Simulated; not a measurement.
# Zr, PBE: a self-consistent calculation at fixed positions

Program: an electronic-structure code (development build), plane waves with its own PAW datasets. The cell is a known structure type with other elements put in, then strained and with its atoms displaced. It was generated, and needn't be a real material.

## Input

Lengths are in Å, energies in eV and positions fractional. Keys for the starting density, mixing and convergence are left out.

```yaml
crystal:
  lattice:
    - [-1.895911, 1.84354, 1.877705]
    - [1.8562, -1.843972, 1.838426]
    - [1.903814, 1.851875, -1.878136]
  atoms:
    - { symbol: Zr, position: [0.026852, 0.010948, 0.007017] }
kpoints:
  mp_grid: { grid: [7, 7, 7], shift: [0.0, 0.5, 0.0] }
magnetization:
  spin_polarized: false
scf:
  occupations: { method: fermi_dirac, width: 0.0126 }
  lower_state_search: "off"
hamiltonian:
  pseudopotentials: { kind: paw }
  xc: pbe
basis:
  ecutwfc: 420
```

## Result

- Free energy: -4183.6649 eV per cell, -4183.6649 eV per atom (its zero depends on the PAW datasets)
- Energy extrapolated to zero smearing: -4183.6645 eV per cell
- Valence electrons: 12
- k-points at the start of the run: 172
- Spin: not polarised

Electrons near each atom are the smooth valence density's integral over a sphere (radii in Å: Zr 1.40). The spheres may overlap, only waves up to 11 Å⁻¹ are summed, and the values aren't ionic charges.

| Atom | Electrons |
|---|---|
| Zr 1 | 9.94 |

Long-wave Fourier components of the smooth valence density, as its integral over the cell times exp(-iG·r), in electrons:

| h k l | d, Å | Re | Im |
|---|---|---|---|
| 1 0 -1 | 2.671 | 5.02 | -0.63 |
| 0 0 1 | 2.641 | 4.97 | -0.22 |
| 1 -1 0 | 2.630 | 4.92 | -0.49 |
| 0 1 -1 | 2.620 | 4.92 | -0.12 |
| 1 0 0 | 2.620 | 4.85 | -0.83 |
| 0 1 0 | 2.615 | 4.89 | -0.34 |
| 1 -1 -1 | 1.880 | 2.83 | -0.16 |
| 1 1 -1 | 1.858 | 2.71 | -0.53 |
| 1 -1 1 | 1.848 | 2.70 | -0.39 |
| 1 0 -2 | 1.540 | 1.60 | -0.13 |
| 2 -1 -1 | 1.536 | 1.54 | -0.35 |
| 1 1 -2 | 1.530 | 1.54 | -0.23 |
| 2 0 -1 | 1.528 | 1.48 | -0.45 |
| 0 1 -2 | 1.522 | 1.52 | 0.03 |

This state isn't known to be the ground state.
